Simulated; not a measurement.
# Rb2Y2Au2, a composed functional: a self-consistent calculation at fixed positions

Program: an electronic-structure code (development build), plane waves with its own PAW datasets. The cell is a known structure type with other elements put in, at an estimated volume. It was generated, and needn't be a real material.

## Input

Lengths are in Å, energies in eV and positions fractional. Keys for the starting density, mixing and convergence are left out.

```yaml
crystal:
  lattice:
    - [4.54394, 0.0, 0.0]
    - [-2.27197, 3.935169, 0.0]
    - [0.0, 0.0, 10.07208]
  atoms:
    - { symbol: Rb, position: [0.0, 0.0, 0.0] }
    - { symbol: Rb, position: [0.0, 0.0, 0.5] }
    - { symbol: "Y", position: [0.3333, 0.6667, 0.75] }
    - { symbol: "Y", position: [0.6666, 0.3333, 0.25] }
    - { symbol: Au, position: [0.3333, 0.6667, 0.25] }
    - { symbol: Au, position: [0.6666, 0.3333, 0.75] }
kpoints:
  mp_grid: { grid: [5, 5, 2], shift: [0.0, 0.0, 0.0] }
magnetization:
  spin_polarized: false
scf:
  occupations: { method: fermi_dirac }
  lower_state_search: "off"
hamiltonian:
  pseudopotentials: { kind: paw }
  xc: { exchange: r2scan, correlation: pbe }
basis:
  ecutwfc: 500
```

## Result

- Free energy: -40594.8215 eV per cell, -6765.8036 eV per atom (its zero depends on the PAW datasets)
- Energy extrapolated to zero smearing: -40594.6991 eV per cell
- Valence electrons: 78
- k-points at the start of the run: 18
- Spin: not polarised

Electrons near each atom are the smooth valence density's integral over a sphere (radii in Å: Rb 1.40, Y 1.40, Au 1.40). The spheres may overlap, only waves up to 11 Å⁻¹ are summed, and the values aren't ionic charges.

| Atom | Electrons |
|---|---|
| Rb 1 | 7.54 |
| Rb 2 | 7.54 |
| Y 3 | 9.07 |
| Y 4 | 9.07 |
| Au 5 | 18.10 |
| Au 6 | 18.10 |

Long-wave Fourier components of the smooth valence density, as its integral over the cell times exp(-iG·r), in electrons:

| h k l | d, Å | Re | Im |
|---|---|---|---|
| 0 0 2 | 5.036 | -35.0 | 0.00 |
| 0 1 0 | 3.935 | -9.91 | 0.00 |
| 1 0 0 | 3.935 | -9.92 | -0.01 |
| 1 -1 0 | 3.935 | -9.92 | -0.01 |
| 0 1 1 | 3.665 | 12.8 | 0.00 |
| 0 1 -1 | 3.665 | -12.8 | 0.00 |
| 1 0 1 | 3.665 | -12.8 | 0.00 |
| 1 0 -1 | 3.665 | 12.8 | 0.00 |
| 1 -1 1 | 3.665 | 12.8 | 0.00 |
| 1 -1 -1 | 3.665 | -12.8 | 0.00 |
| 0 1 2 | 3.101 | 26.1 | 0.00 |
| 0 1 -2 | 3.101 | 26.1 | 0.00 |
| 1 0 2 | 3.101 | 26.1 | 0.01 |
| 1 0 -2 | 3.101 | 26.1 | 0.01 |

This state isn't known to be the ground state.
